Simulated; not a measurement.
# Mo6Sn2, PBE0: a self-consistent calculation at fixed positions

Program: an electronic-structure code (development build), plane waves with its own PAW datasets. The cell is strained, with displaced atoms. It was generated, and needn't be a real material.

## Input

Lengths are in Å, energies in eV and positions fractional. Keys for the starting density, mixing and convergence are left out.

```yaml
crystal:
  lattice:
    - [5.149916, 0.002122, -0.005647]
    - [0.002122, 5.155351, 0.004877]
    - [-0.005647, 0.004877, 5.150276]
  atoms:
    - { symbol: Mo, position: [0.305247, 0.920725, 0.459392] }
    - { symbol: Mo, position: [0.475968, 0.743939, 0.035108] }
    - { symbol: Mo, position: [0.760211, 0.924576, 0.502923] }
    - { symbol: Mo, position: [0.506703, 0.235471, 0.044496] }
    - { symbol: Mo, position: [0.973809, 0.49626, 0.701638] }
    - { symbol: Mo, position: [0.986942, 0.480911, 0.236536] }
    - { symbol: Sn, position: [0.016586, 0.951023, 0.015725] }
    - { symbol: Sn, position: [0.533086, 0.52114, 0.560443] }
kpoints:
  mp_grid: { grid: [2, 2, 2], shift: [0, 0, 0] }
magnetization:
  spin_polarized: false
scf:
  occupations: { method: fermi_dirac }
hamiltonian:
  pseudopotentials: { kind: paw }
  xc: pbe0
basis:
  ecutwfc: 420
```

## Result

The hybrid ran on the mesh above. Its free energy and density were then corrected to a 4×4×4 mesh, by adding the change that a PBE run showed between the two meshes.

- Free energy: -41795.2097 eV per cell, -5224.4012 eV per atom (its zero depends on the PAW datasets)
- Valence electrons: 112
- k-points at the start of the run: 8
- Spin: not polarised

Electrons near each atom are the smooth valence density's integral over a sphere (radii in Å: Mo 1.40, Sn 1.40). The spheres may overlap, only waves up to 11 Å⁻¹ are summed, and the values aren't ionic charges.

| Atom | Electrons |
|---|---|
| Mo 1 | 13.08 |
| Mo 2 | 12.96 |
| Mo 3 | 13.03 |
| Mo 4 | 12.65 |
| Mo 5 | 12.96 |
| Mo 6 | 12.79 |
| Sn 7 | 12.66 |
| Sn 8 | 13.05 |

Long-wave Fourier components of the smooth valence density, as its integral over the cell times exp(-iG·r), in electrons:

| h k l | d, Å | Re | Im |
|---|---|---|---|
| 0 1 0 | 5.155 | -2.40 | 13.9 |
| 0 0 1 | 5.150 | -2.06 | -5.64 |
| 1 0 0 | 5.150 | -3.03 | 3.37 |
| 0 1 1 | 3.647 | 3.67 | -12.9 |
| 1 0 -1 | 3.646 | 4.90 | -5.56 |
| 1 1 0 | 3.645 | -0.95 | -5.38 |
| 1 -1 0 | 3.642 | -4.71 | -3.65 |
| 0 1 -1 | 3.640 | 4.73 | -0.54 |
| 1 0 1 | 3.638 | -3.36 | -4.51 |
| 1 -1 -1 | 2.978 | 1.94 | -8.57 |
| 1 1 -1 | 2.975 | 6.12 | 2.98 |
| 1 1 1 | 2.975 | 4.96 | 6.56 |
| 1 -1 1 | 2.970 | 0.81 | 0.84 |
| 0 2 0 | 2.578 | 19.7 | 13.1 |

This state isn't known to be the ground state.
